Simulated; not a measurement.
# Ir6Zr2B8, PBE: a self-consistent calculation at fixed positions

Program: an electronic-structure code (development build), plane waves with its own PAW datasets. The cell is a known structure type with other elements put in, at an estimated volume. It was generated, and needn't be a real material.

## Input

Lengths are in Å, energies in eV and positions fractional. Keys for the starting density, mixing and convergence are left out.

```yaml
crystal:
  lattice:
    - [7.544191, 0.0, 0.0]
    - [-3.772096, 6.533462, 0.0]
    - [0.0, 0.0, 3.485241]
  atoms:
    - { symbol: Ir, position: [0.0734, 0.3285, 0.25] }
    - { symbol: Ir, position: [0.7449, 0.0734, 0.75] }
    - { symbol: Ir, position: [0.6715, 0.7449, 0.25] }
    - { symbol: Ir, position: [0.9266, 0.6715, 0.75] }
    - { symbol: Ir, position: [0.2551, 0.9266, 0.25] }
    - { symbol: Ir, position: [0.3285, 0.2551, 0.75] }
    - { symbol: Zr, position: [0.3333, 0.6667, 0.75] }
    - { symbol: Zr, position: [0.6666, 0.3333, 0.25] }
    - { symbol: B, position: [0.0, 0.0, 0.0] }
    - { symbol: B, position: [0.0, 0.0, 0.5] }
    - { symbol: B, position: [0.395, 0.439, 0.25] }
    - { symbol: B, position: [0.956, 0.395, 0.75] }
    - { symbol: B, position: [0.561, 0.956, 0.25] }
    - { symbol: B, position: [0.605, 0.561, 0.75] }
    - { symbol: B, position: [0.044, 0.605, 0.25] }
    - { symbol: B, position: [0.439, 0.044, 0.75] }
kpoints:
  mp_grid: { grid: [3, 3, 5], shift: [0.0, 0.0, 0.0] }
magnetization:
  spin_polarized: false
scf:
  occupations: { method: cold, width: 0.0854 }
  lower_state_search: "off"
hamiltonian:
  pseudopotentials: { kind: paw }
  xc: pbe
basis:
  ecutwfc: 420
```

## Result

- Free energy: -81235.0322 eV per cell, -5077.1895 eV per atom (its zero depends on the PAW datasets)
- Energy extrapolated to zero smearing: -81235.0292 eV per cell
- Valence electrons: 150
- k-points at the start of the run: 15
- Spin: not polarised

Electrons near each atom are the smooth valence density's integral over a sphere (radii in Å: Ir 1.40, Zr 1.40, B 1.15). The spheres may overlap, only waves up to 11 Å⁻¹ are summed, and the values aren't ionic charges.

| Atom | Electrons |
|---|---|
| Ir 1 | 16.51 |
| Ir 2 | 16.51 |
| Ir 3 | 16.51 |
| Ir 4 | 16.51 |
| Ir 5 | 16.51 |
| Ir 6 | 16.51 |
| Zr 7 | 10.27 |
| Zr 8 | 10.27 |
| B 9 | 3.15 |
| B 10 | 3.15 |
| B 11 | 3.30 |
| B 12 | 3.30 |
| B 13 | 3.30 |
| B 14 | 3.30 |
| B 15 | 3.30 |
| B 16 | 3.30 |

Long-wave Fourier components of the smooth valence density, as its integral over the cell times exp(-iG·r), in electrons:

| h k l | d, Å | Re | Im |
|---|---|---|---|
| 0 1 0 | 6.534 | 2.81 | 0.00 |
| 1 -1 0 | 6.534 | 2.81 | 0.00 |
| 1 0 0 | 6.534 | 2.81 | 0.00 |
| 1 -2 0 | 3.772 | -15.7 | 0.00 |
| 1 1 0 | 3.772 | -15.7 | 0.00 |
| 2 -1 0 | 3.772 | -15.7 | 0.01 |
| 0 2 0 | 3.267 | -18.1 | 0.00 |
| 2 -2 0 | 3.267 | -18.1 | 0.00 |
| 2 0 0 | 3.267 | -18.1 | 0.00 |
| 0 1 1 | 3.075 | 2.48 | 0.00 |
| 0 1 -1 | 3.075 | -2.48 | 0.00 |
| 1 -1 1 | 3.075 | 2.48 | 0.00 |
| 1 -1 -1 | 3.075 | -2.48 | 0.00 |
| 1 0 1 | 3.075 | -2.48 | 0.00 |

This state isn't known to be the ground state.
